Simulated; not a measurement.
# Ga2CaAl2, r2SCAN: a self-consistent calculation at fixed positions

Program: an electronic-structure code (development build), plane waves with its own PAW datasets. The cell matches entry 8104451 of the Crystallography Open Database, at 0.977 times its volume per atom.

## Input

Lengths are in Å, energies in eV and positions fractional. Keys for the starting density, mixing and convergence are left out.

```yaml
crystal:
  lattice:
    - [0.0, 4.244439, 0.0]
    - [4.244439, 0.0, 0.0]
    - [2.12222, 2.12222, -5.464294]
  atoms:
    - { symbol: Ga, position: [0.38767, 0.38767, 0.22466] }
    - { symbol: Ga, position: [0.61233, 0.61233, 0.77534] }
    - { symbol: Ca, position: [0.0, 0.0, 0.0] }
    - { symbol: Al, position: [0.75, 0.25, 0.5] }
    - { symbol: Al, position: [0.25, 0.75, 0.5] }
kpoints:
  mp_grid: { grid: [5, 5, 4], shift: [0.5, 0.5, 0.5] }
magnetization:
  spin_polarized: false
scf:
  occupations: { method: fermi_dirac }
  lower_state_search: "off"
hamiltonian:
  pseudopotentials: { kind: paw }
  xc: r2scan
basis:
  ecutwfc: 500
```

## Result

- Free energy: -10485.0522 eV per cell, -2097.0104 eV per atom (its zero depends on the PAW datasets)
- Energy extrapolated to zero smearing: -10485.0252 eV per cell
- Valence electrons: 42
- k-points at the start of the run: 30
- Spin: not polarised

Electrons near each atom are the smooth valence density's integral over a sphere (radii in Å: Ga 1.40, Ca 1.40, Al 1.40). The spheres may overlap, only waves up to 11 Å⁻¹ are summed, and the values aren't ionic charges.

| Atom | Electrons |
|---|---|
| Ga 1 | 12.33 |
| Ga 2 | 12.33 |
| Ca 3 | 8.46 |
| Al 4 | 2.13 |
| Al 5 | 2.13 |

Long-wave Fourier components of the smooth valence density, as its integral over the cell times exp(-iG·r), in electrons:

| h k l | d, Å | Re | Im |
|---|---|---|---|
| 0 0 1 | 5.464 | 7.95 | 0.00 |
| 0 1 0 | 3.957 | -9.08 | 0.00 |
| 0 1 1 | 3.957 | -9.07 | 0.00 |
| 1 0 0 | 3.957 | -9.08 | 0.00 |
| 1 0 1 | 3.957 | -9.07 | 0.00 |
| 1 -1 0 | 3.001 | 22.8 | 0.00 |
| 1 1 1 | 3.001 | 22.7 | 0.00 |
| 0 1 2 | 2.764 | 14.3 | 0.00 |
| 0 1 -1 | 2.764 | 14.3 | 0.00 |
| 1 0 2 | 2.764 | 14.3 | 0.00 |
| 1 0 -1 | 2.764 | 14.3 | 0.00 |
| 0 0 2 | 2.732 | -10.8 | 0.00 |
| 1 -1 1 | 2.631 | 8.02 | 0.00 |
| 1 -1 -1 | 2.631 | 8.02 | 0.00 |

This state isn't known to be the ground state.
